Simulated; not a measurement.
# NiMg11F24, r2SCAN: a self-consistent calculation at fixed positions

Program: an electronic-structure code (development build), plane waves with its own PAW datasets. The cell is a crystal's, with a point defect. It was generated, and needn't be a real material.

## Input

Lengths are in Å, energies in eV and positions fractional. Keys for the starting density, mixing and convergence are left out.

```yaml
crystal:
  lattice:
    - [4.57585715, 4.57585715, 0.0]
    - [-4.57585715, 4.57585715, 0.0]
    - [0.0, 0.0, 9.06019715]
  atoms:
    - { symbol: Ni, position: [0.0, 0.0, 0.0], spin: 2.0 }
    - { symbol: Mg, position: [0.0, 0.0, 0.333333333] }
    - { symbol: Mg, position: [0.0, 0.0, 0.666666667] }
    - { symbol: Mg, position: [0.5, 0.5, 0.0] }
    - { symbol: Mg, position: [0.5, 0.5, 0.333333333] }
    - { symbol: Mg, position: [0.5, 0.5, 0.666666667] }
    - { symbol: Mg, position: [0.5, 0.0, 0.166666667] }
    - { symbol: Mg, position: [0.5, 0.0, 0.5] }
    - { symbol: Mg, position: [0.5, 0.0, 0.833333333] }
    - { symbol: Mg, position: [0.0, 0.5, 0.166666667] }
    - { symbol: Mg, position: [0.0, 0.5, 0.5] }
    - { symbol: Mg, position: [0.0, 0.5, 0.833333333] }
    - { symbol: F, position: [0.304, 0.0, 0.0] }
    - { symbol: F, position: [0.304, 0.0, 0.333333333] }
    - { symbol: F, position: [0.304, 0.0, 0.666666667] }
    - { symbol: F, position: [0.804, 0.5, 0.0] }
    - { symbol: F, position: [0.804, 0.5, 0.333333333] }
    - { symbol: F, position: [0.804, 0.5, 0.666666667] }
    - { symbol: F, position: [0.696, 0.0, 0.0] }
    - { symbol: F, position: [0.696, 0.0, 0.333333333] }
    - { symbol: F, position: [0.696, 0.0, 0.666666667] }
    - { symbol: F, position: [0.196, 0.5, 0.0] }
    - { symbol: F, position: [0.196, 0.5, 0.333333333] }
    - { symbol: F, position: [0.196, 0.5, 0.666666667] }
    - { symbol: F, position: [0.5, 0.696, 0.166666667] }
    - { symbol: F, position: [0.5, 0.696, 0.5] }
    - { symbol: F, position: [0.5, 0.696, 0.833333333] }
    - { symbol: F, position: [0.0, 0.196, 0.166666667] }
    - { symbol: F, position: [0.0, 0.196, 0.5] }
    - { symbol: F, position: [0.0, 0.196, 0.833333333] }
    - { symbol: F, position: [0.5, 0.304, 0.166666667] }
    - { symbol: F, position: [0.5, 0.304, 0.5] }
    - { symbol: F, position: [0.5, 0.304, 0.833333333] }
    - { symbol: F, position: [0.0, 0.804, 0.166666667] }
    - { symbol: F, position: [0.0, 0.804, 0.5] }
    - { symbol: F, position: [0.0, 0.804, 0.833333333] }
kpoints:
  mp_grid: { grid: [3, 3, 2], shift: [0.5, 0.5, 0.0] }
magnetization:
  spin_polarized: true
scf:
  occupations: { method: fermi_dirac }
hamiltonian:
  pseudopotentials: { kind: paw }
  xc: r2scan
basis:
  ecutwfc: 500
```

## Result

- Free energy: -46533.4378 eV per cell, -1292.5955 eV per atom (its zero depends on the PAW datasets)
- Energy extrapolated to zero smearing: -46533.4378 eV per cell
- Valence electrons: 296
- k-points at the start of the run: 8
- Spin: collinear

Electrons near each atom are the smooth valence density's integral over a sphere (radii in Å: Ni 1.38, Mg 1.40, F 0.96). The spheres may overlap, only waves up to 11 Å⁻¹ are summed, and the values aren't ionic charges. The spin moments are the program's own, from other spheres that don't overlap.

| Atom | Electrons | Spin moment, μB |
|---|---|---|
| Ni 1 | 17.84 | 1.72 |
| Mg 2 | 10.03 | 0.00 |
| Mg 3 | 10.03 | 0.00 |
| Mg 4 | 10.02 | 0.00 |
| Mg 5 | 10.03 | 0.00 |
| Mg 6 | 10.03 | 0.00 |
| Mg 7 | 10.03 | 0.00 |
| Mg 8 | 10.03 | 0.00 |
| Mg 9 | 10.03 | 0.00 |
| Mg 10 | 10.03 | 0.00 |
| Mg 11 | 10.03 | 0.00 |
| Mg 12 | 10.03 | 0.00 |
| F 13 | 6.81 | 0.04 |
| F 14 | 6.82 | 0.00 |
| F 15 | 6.82 | 0.00 |
| F 16 | 6.82 | 0.00 |
| F 17 | 6.82 | 0.00 |
| F 18 | 6.82 | 0.00 |
| F 19 | 6.81 | 0.04 |
| F 20 | 6.82 | 0.00 |
| F 21 | 6.82 | 0.00 |
| F 22 | 6.82 | 0.00 |
| F 23 | 6.82 | 0.00 |
| F 24 | 6.82 | 0.00 |
| F 25 | 6.82 | 0.00 |
| F 26 | 6.82 | 0.00 |
| F 27 | 6.82 | 0.00 |
| F 28 | 6.81 | 0.04 |
| F 29 | 6.82 | 0.00 |
| F 30 | 6.81 | 0.04 |
| F 31 | 6.82 | 0.00 |
| F 32 | 6.82 | 0.00 |
| F 33 | 6.82 | 0.00 |
| F 34 | 6.81 | 0.04 |
| F 35 | 6.82 | 0.00 |
| F 36 | 6.81 | 0.04 |

Long-wave Fourier components of the smooth valence density, as its integral over the cell times exp(-iG·r), in electrons:

| h k l | d, Å | Re | Im |
|---|---|---|---|
| 0 0 1 | 9.060 | 7.82 | 0.00 |
| 0 1 0 | 6.471 | 7.62 | 0.00 |
| 1 0 0 | 6.471 | 7.63 | 0.00 |
| 0 1 1 | 5.266 | 7.43 | 0.00 |
| 0 1 -1 | 5.266 | 7.43 | 0.00 |
| 1 0 1 | 5.266 | 7.46 | 0.00 |
| 1 0 -1 | 5.266 | 7.46 | 0.00 |
| 1 1 0 | 4.576 | 7.26 | 0.00 |
| 1 -1 0 | 4.576 | 7.26 | 0.00 |
| 0 0 2 | 4.530 | 7.28 | 0.00 |
| 1 1 1 | 4.085 | 7.08 | 0.00 |
| 1 1 -1 | 4.085 | 7.08 | 0.00 |
| 1 -1 1 | 4.085 | 7.08 | 0.00 |
| 1 -1 -1 | 4.085 | 7.08 | 0.00 |

This state isn't known to be the ground state.
